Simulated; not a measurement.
# Nb6Si2, LDA: a self-consistent calculation at fixed positions

Program: an electronic-structure code (development build), plane waves with its own PAW datasets. The cell is a known structure type with other elements put in, at an estimated volume. It was generated, and needn't be a real material.

## Input

Lengths are in Å, energies in eV and positions fractional. Keys for the starting density, mixing and convergence are left out.

```yaml
crystal:
  lattice:
    - [4.95715596, 0.0, 0.0]
    - [0.0, 4.95715596, 0.0]
    - [0.0, 0.0, 4.95715596]
  atoms:
    - { symbol: Nb, position: [0.25, 0.0, 0.5], spin: 1, spin_axis: [0.00105, -0.559, -0.82917] }
    - { symbol: Nb, position: [0.5, 0.75, 0.0], spin: 1, spin_axis: [-0.30678, -0.44517, -0.84125] }
    - { symbol: Nb, position: [0.75, 0.0, 0.5], spin: 1, spin_axis: [0.71438, -0.57749, -0.39518] }
    - { symbol: Nb, position: [0.5, 0.25, 0.0], spin: 1, spin_axis: [-0.23187, -0.47852, -0.84691] }
    - { symbol: Nb, position: [0.0, 0.5, 0.75], spin: 1, spin_axis: [0.08883, 0.14566, -0.98534] }
    - { symbol: Nb, position: [0.0, 0.5, 0.25], spin: 1, spin_axis: [-0.7257, 0.4212, 0.54401] }
    - { symbol: Si, position: [0.0, 0.0, 0.0] }
    - { symbol: Si, position: [0.5, 0.5, 0.5] }
kpoints:
  mp_grid: { grid: [4, 4, 4], shift: [0.5, 0.5, 0.5] }
magnetization:
  noncollinear: true
  spin_orbit: false
scf:
  occupations: { method: fermi_dirac }
hamiltonian:
  pseudopotentials: { kind: paw }
  xc: lda
basis:
  ecutwfc: 420
```

## Result

- Free energy: -27876.0615 eV per cell, -3484.5077 eV per atom (its zero depends on the PAW datasets)
- Energy extrapolated to zero smearing: -27875.9255 eV per cell
- Valence electrons: 86
- k-points at the start of the run: 64
- Spin: spinor wavefunctions, with every site's spin moment under 0.01 μB

Electrons near each atom are the smooth valence density's integral over a sphere (radii in Å: Nb 1.40, Si 1.40). The spheres may overlap, only waves up to 11 Å⁻¹ are summed, and the values aren't ionic charges.

| Atom | Electrons |
|---|---|
| Nb 1 | 11.85 |
| Nb 2 | 11.85 |
| Nb 3 | 11.85 |
| Nb 4 | 11.85 |
| Nb 5 | 11.85 |
| Nb 6 | 11.85 |
| Si 7 | 3.78 |
| Si 8 | 3.78 |

Long-wave Fourier components of the smooth valence density, as its integral over the cell times exp(-iG·r), in electrons:

| h k l | d, Å | Re | Im |
|---|---|---|---|
| 0 1 1 | 3.505 | -12.8 | 0.00 |
| 0 1 -1 | 3.505 | -12.8 | 0.00 |
| 1 0 1 | 3.505 | -12.8 | 0.00 |
| 1 0 -1 | 3.505 | -12.8 | 0.00 |
| 1 1 0 | 3.505 | -12.8 | 0.00 |
| 1 -1 0 | 3.505 | -12.8 | 0.00 |
| 0 0 2 | 2.479 | 11.8 | 0.00 |
| 0 2 0 | 2.479 | 11.8 | 0.00 |
| 2 0 0 | 2.479 | 11.8 | 0.00 |
| 0 1 2 | 2.217 | 17.8 | 0.00 |
| 0 1 -2 | 2.217 | 17.8 | 0.00 |
| 0 2 1 | 2.217 | -17.8 | 0.00 |
| 0 2 -1 | 2.217 | -17.8 | 0.00 |
| 1 0 2 | 2.217 | -17.8 | 0.00 |

This state isn't known to be the ground state.
